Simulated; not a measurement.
# BeCu, PBE: a self-consistent calculation at fixed positions

Program: an electronic-structure code (development build), plane waves with its own PAW datasets. The cell matches entry 9008807 of the Crystallography Open Database, at 0.973 times its volume per atom.

## Input

Lengths are in Å, energies in eV and positions fractional. Keys for the starting density, mixing and convergence are left out.

```yaml
crystal:
  lattice:
    - [2.673132, 0.0, 0.0]
    - [0.0, 2.673132, 0.0]
    - [0.0, 0.0, 2.673132]
  atoms:
    - { symbol: Be, position: [0.0, 0.0, 0.0] }
    - { symbol: Cu, position: [0.5, 0.5, 0.5] }
kpoints:
  mp_grid: { grid: [7, 7, 7], shift: [0.0, 0.0, 0.0] }
magnetization:
  spin_polarized: false
scf:
  occupations: { method: fermi_dirac }
  lower_state_search: "off"
hamiltonian:
  pseudopotentials: { kind: paw }
  xc: pbe
basis:
  ecutwfc: 420
```

## Result

- Free energy: -6718.1784 eV per cell, -3359.0892 eV per atom (its zero depends on the PAW datasets)
- Energy extrapolated to zero smearing: -6718.1723 eV per cell
- Valence electrons: 21
- k-points at the start of the run: 20
- Spin: not polarised

Electrons near each atom are the smooth valence density's integral over a sphere (radii in Å: Be 1.31, Cu 1.40). The spheres may overlap, only waves up to 11 Å⁻¹ are summed, and the values aren't ionic charges.

| Atom | Electrons |
|---|---|
| Be 1 | 2.22 |
| Cu 2 | 19.06 |

Long-wave Fourier components of the smooth valence density, as its integral over the cell times exp(-iG·r), in electrons:

| h k l | d, Å | Re | Im |
|---|---|---|---|
| 0 0 1 | 2.673 | -13.3 | 0.00 |
| 0 1 0 | 2.673 | -13.3 | 0.00 |
| 1 0 0 | 2.673 | -13.3 | 0.00 |
| 0 1 1 | 1.890 | 10.8 | 0.00 |
| 0 1 -1 | 1.890 | 10.8 | 0.00 |
| 1 0 1 | 1.890 | 10.8 | 0.00 |
| 1 0 -1 | 1.890 | 10.8 | 0.00 |
| 1 1 0 | 1.890 | 10.8 | 0.00 |
| 1 -1 0 | 1.890 | 10.8 | 0.00 |
| 1 1 1 | 1.543 | -8.91 | 0.00 |
| 1 1 -1 | 1.543 | -8.91 | 0.00 |
| 1 -1 1 | 1.543 | -8.91 | 0.00 |
| 1 -1 -1 | 1.543 | -8.91 | 0.00 |
| 0 0 2 | 1.337 | 7.32 | 0.00 |

This state isn't known to be the ground state.
